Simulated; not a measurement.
# Cl6Ru2, PBE: a self-consistent calculation at fixed positions

Program: an electronic-structure code (development build), plane waves with its own PAW datasets. The cell is a known structure type with other elements put in, then strained and with its atoms displaced. It was generated, and needn't be a real material.

## Input

Lengths are in Å, energies in eV and positions fractional. Keys for the starting density, mixing and convergence are left out.

```yaml
crystal:
  lattice:
    - [2.912843, 5.053665, 0.003134]
    - [2.920213, -5.057923, -0.001061]
    - [1.94211, -0.003738, -5.585633]
  atoms:
    - { symbol: Cl, position: [0.194647, 0.187972, 0.773398] }
    - { symbol: Cl, position: [0.763725, 0.802851, 0.213094] }
    - { symbol: Cl, position: [0.413115, 0.064873, 0.205987] }
    - { symbol: Cl, position: [0.908414, 0.57099, 0.80806] }
    - { symbol: Cl, position: [0.551017, 0.89344, 0.776232] }
    - { symbol: Cl, position: [0.073463, 0.442561, 0.171791] }
    - { symbol: Ru, position: [0.140498, 0.793496, 0.00132] }
    - { symbol: Ru, position: [0.841874, 0.163227, 0.992783] }
kpoints:
  mp_grid: { grid: [4, 4, 3], shift: [0.0, 0.0, 0.5] }
magnetization:
  spin_polarized: false
scf:
  occupations: { method: fermi_dirac, width: 0.1437 }
  lower_state_search: "off"
hamiltonian:
  pseudopotentials: { kind: paw }
  xc: pbe
basis:
  ecutwfc: 420
```

## Result

- Free energy: -18234.4055 eV per cell, -2279.3007 eV per atom (its zero depends on the PAW datasets)
- Energy extrapolated to zero smearing: -18234.1854 eV per cell
- Valence electrons: 74
- k-points at the start of the run: 26
- Spin: not polarised

Electrons near each atom are the smooth valence density's integral over a sphere (radii in Å: Cl 1.28, Ru 1.40). The spheres may overlap, only waves up to 11 Å⁻¹ are summed, and the values aren't ionic charges.

| Atom | Electrons |
|---|---|
| Cl 1 | 6.46 |
| Cl 2 | 6.53 |
| Cl 3 | 6.37 |
| Cl 4 | 6.68 |
| Cl 5 | 6.34 |
| Cl 6 | 6.94 |
| Ru 7 | 16.37 |
| Ru 8 | 16.07 |

Long-wave Fourier components of the smooth valence density, as the integral over the cell of the density times exp(-iG·r), in electrons:

| h k l | d, Å | Re | Im |
|---|---|---|---|
| 0 0 1 | 5.586 | 36.4 | 1.06 |
| 1 -1 0 | 5.056 | -15.1 | 1.59 |
| 0 1 0 | 4.841 | 13.2 | 3.11 |
| 1 0 0 | 4.836 | 17.0 | 0.55 |
| 0 1 1 | 4.328 | 9.56 | 1.47 |
| 1 0 1 | 4.323 | 16.8 | 1.68 |
| 1 -1 -1 | 3.750 | -13.0 | 0.32 |
| 1 -1 1 | 3.747 | -13.2 | 1.51 |
| 0 1 -1 | 3.226 | 6.04 | 1.46 |
| 1 0 -1 | 3.226 | 13.3 | -0.12 |
| 1 -2 0 | 2.877 | -13.7 | 4.51 |
| 2 -1 0 | 2.874 | -17.8 | 0.56 |
| 1 1 1 | 2.873 | 17.5 | 3.86 |
| 0 1 2 | 2.793 | 3.85 | 0.03 |

This state isn't known to be the ground state.
